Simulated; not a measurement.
# PdO6TeRh2, PBE: a self-consistent calculation at fixed positions

Program: an electronic-structure code (development build), plane waves with its own PAW datasets. The cell is a known structure type with other elements put in, at an estimated volume. It was generated, and needn't be a real material.

## Input

Lengths are in Å, energies in eV and positions fractional. Keys for the starting density, mixing and convergence are left out.

```yaml
crystal:
  lattice:
    - [0.0, 5.015822, 0.0]
    - [5.015822, 0.0, 0.0]
    - [2.507911, 2.507911, -3.877229]
  atoms:
    - { symbol: Pd, position: [0.0, 0.0, 0.0] }
    - { symbol: O, position: [0.244, 0.263, 0.0] }
    - { symbol: O, position: [0.263, 0.756, 0.0] }
    - { symbol: O, position: [0.756, 0.737, 0.0] }
    - { symbol: O, position: [0.737, 0.244, 0.0] }
    - { symbol: Te, position: [0.5, 0.5, 0.0] }
    - { symbol: O, position: [0.281, 0.281, 0.438] }
    - { symbol: O, position: [0.719, 0.719, 0.562] }
    - { symbol: Rh, position: [0.75, 0.25, 0.5] }
    - { symbol: Rh, position: [0.25, 0.75, 0.5] }
kpoints:
  mp_grid: { grid: [4, 4, 5], shift: [0.5, 0.5, 0.5] }
magnetization:
  spin_polarized: false
scf:
  occupations: { method: fermi_dirac }
  lower_state_search: "off"
hamiltonian:
  pseudopotentials: { kind: paw }
  xc: pbe
basis:
  ecutwfc: 420
```

## Result

- Free energy: -30138.8724 eV per cell, -3013.8872 eV per atom (its zero depends on the PAW datasets)
- Energy extrapolated to zero smearing: -30138.6384 eV per cell
- Valence electrons: 104
- k-points at the start of the run: 40
- Spin: not polarised

Electrons near each atom are the smooth valence density's integral over a sphere (radii in Å: Pd 1.40, O 0.95, Te 1.40, Rh 1.40). The spheres may overlap, only waves up to 11 Å⁻¹ are summed, and the values aren't ionic charges.

| Atom | Electrons |
|---|---|
| Pd 1 | 19.04 |
| O 2 | 6.02 |
| O 3 | 6.02 |
| O 4 | 6.02 |
| O 5 | 6.02 |
| Te 6 | 18.11 |
| O 7 | 5.91 |
| O 8 | 5.91 |
| Rh 9 | 15.79 |
| Rh 10 | 15.79 |

Long-wave Fourier components of the smooth valence density, as its integral over the cell times exp(-iG·r), in electrons:

| h k l | d, Å | Re | Im |
|---|---|---|---|
| 0 0 1 | 3.877 | 9.98 | 0.00 |
| 1 1 1 | 3.547 | 8.80 | 0.00 |
| 1 -1 0 | 3.547 | 8.80 | 0.00 |
| 1 1 0 | 2.617 | 29.7 | 0.00 |
| 1 1 2 | 2.617 | 29.7 | 0.00 |
| 1 -1 1 | 2.617 | 29.7 | 0.00 |
| 1 -1 -1 | 2.617 | 29.7 | 0.00 |
| 0 2 1 | 2.508 | 28.0 | 0.00 |
| 2 0 1 | 2.508 | 28.0 | 0.00 |
| 0 1 -1 | 2.298 | 5.37 | 0.00 |
| 1 0 -1 | 2.298 | 5.37 | 0.00 |
| 0 1 2 | 2.298 | 5.37 | 0.00 |
| 1 0 2 | 2.298 | 5.37 | 0.00 |
| 1 2 1 | 2.155 | 2.25 | 0.00 |

This state isn't known to be the ground state.
